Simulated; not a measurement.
# Cu4Bi8O16, a composed functional: a self-consistent calculation at fixed positions

Program: an electronic-structure code (development build), plane waves with its own PAW datasets. The cell is a slab in vacuum. It was generated, and needn't be a real material.

## Input

Lengths are in Å, energies in eV and positions fractional. Keys for the starting density, mixing and convergence are left out.

```yaml
crystal:
  lattice:
    - [6.723481, 0.0, 0.0]
    - [2.558333, -5.225956, 0.0]
    - [0.0, 0.0, 28.01674601]
  atoms:
    - { symbol: Cu, position: [0.017393, 0.812299, 0.46035643] }
    - { symbol: Cu, position: [0.040645, 0.259756, 0.66220236] }
    - { symbol: Cu, position: [0.987443, 0.261398, 0.45123057] }
    - { symbol: Cu, position: [0.007722, 0.808111, 0.67219067] }
    - { symbol: Bi, position: [0.836946, 0.198542, 0.34175596] }
    - { symbol: Bi, position: [0.859105, 0.683719, 0.5562991] }
    - { symbol: Bi, position: [0.509279, 0.861002, 0.4210422] }
    - { symbol: Bi, position: [0.522434, 0.371691, 0.64013084] }
    - { symbol: Bi, position: [0.18053, 0.572343, 0.34013563] }
    - { symbol: Bi, position: [0.172793, 0.077556, 0.5586219] }
    - { symbol: Bi, position: [0.510095, 0.336936, 0.48673841] }
    - { symbol: Bi, position: [0.525452, 0.879541, 0.69515592] }
    - { symbol: O, position: [0.90362, 0.883158, 0.30338998] }
    - { symbol: O, position: [0.864543, 0.351326, 0.52714209] }
    - { symbol: O, position: [0.720582, 0.418373, 0.42557788] }
    - { symbol: O, position: [0.683838, 0.962654, 0.6490145] }
    - { symbol: O, position: [0.117044, 0.227622, 0.39183515] }
    - { symbol: O, position: [0.14042, 0.701757, 0.59711121] }
    - { symbol: O, position: [0.295839, 0.129358, 0.48054219] }
    - { symbol: O, position: [0.311434, 0.622868, 0.69661002] }
    - { symbol: O, position: [0.087159, 0.235121, 0.30864153] }
    - { symbol: O, position: [0.073507, 0.708803, 0.51810381] }
    - { symbol: O, position: [0.714451, 0.884888, 0.46950017] }
    - { symbol: O, position: [0.686589, 0.456245, 0.69555095] }
    - { symbol: O, position: [0.931066, 0.809804, 0.39125065] }
    - { symbol: O, position: [0.920858, 0.347594, 0.60451754] }
    - { symbol: O, position: [0.273204, 0.642617, 0.43525875] }
    - { symbol: O, position: [0.291901, 0.164535, 0.64542797] }
kpoints:
  mp_grid: { grid: [3, 4, 1], shift: [0.0, 0.5, 0.0] }
magnetization:
  spin_polarized: false
scf:
  occupations: { method: cold, width: 0.0342 }
  lower_state_search: "off"
hamiltonian:
  pseudopotentials: { kind: paw }
  xc: { exchange: { pbe: 0.78, b88: 0.22 }, correlation: pbe }
efield:
  axis: 3
  dipole_correction: true
  amplitude: -0.259
basis:
  ecutwfc: 420
```

## Result

- Free energy: -134816.1545 eV per cell, -4814.8627 eV per atom (its zero depends on the PAW datasets)
- Energy extrapolated to zero smearing: -134816.1539 eV per cell
- Valence electrons: 292
- k-points at the start of the run: 6
- Spin: not polarised

Electrons near each atom are the smooth valence density's integral over a sphere (radii in Å: Cu 1.40, Bi 1.40, O 0.95). The spheres may overlap, only waves up to 11 Å⁻¹ are summed, and the values aren't ionic charges.

| Atom | Electrons |
|---|---|
| Cu 1 | 20.18 |
| Cu 2 | 19.91 |
| Cu 3 | 19.34 |
| Cu 4 | 18.47 |
| Bi 5 | 12.99 |
| Bi 6 | 13.28 |
| Bi 7 | 12.81 |
| Bi 8 | 12.89 |
| Bi 9 | 12.63 |
| Bi 10 | 12.74 |
| Bi 11 | 12.64 |
| Bi 12 | 13.14 |
| O 13 | 5.62 |
| O 14 | 5.68 |
| O 15 | 5.65 |
| O 16 | 5.83 |
| O 17 | 5.54 |
| O 18 | 5.52 |
| O 19 | 5.64 |
| O 20 | 5.56 |
| O 21 | 5.54 |
| O 22 | 5.88 |
| O 23 | 5.73 |
| O 24 | 5.60 |
| O 25 | 5.58 |
| O 26 | 5.72 |
| O 27 | 5.67 |
| O 28 | 5.85 |

Long-wave Fourier components of the smooth valence density, as its integral over the cell times exp(-iG·r), in electrons:

| h k l | d, Å | Re | Im |
|---|---|---|---|
| 0 0 1 | 28.017 | -210 | 29.1 |
| 0 0 2 | 14.008 | 45.3 | -15.7 |
| 0 0 3 | 9.339 | 52.0 | -31.9 |
| 0 0 4 | 7.004 | -26.2 | 67.1 |
| 1 0 0 | 6.039 | 69.2 | -3.96 |
| 1 0 1 | 5.903 | -50.0 | -10.1 |
| 1 0 -1 | 5.903 | -55.1 | 15.7 |
| 0 0 5 | 5.603 | -43.4 | -59.5 |
| 1 0 2 | 5.545 | 12.5 | 6.45 |
| 1 0 -2 | 5.545 | 20.0 | -5.92 |
| 1 1 0 | 5.258 | 7.35 | 0.09 |
| 0 1 0 | 5.226 | 7.50 | -4.76 |
| 1 1 1 | 5.168 | 4.21 | -7.51 |
| 1 1 -1 | 5.168 | -11.2 | 9.47 |

This state isn't known to be the ground state.
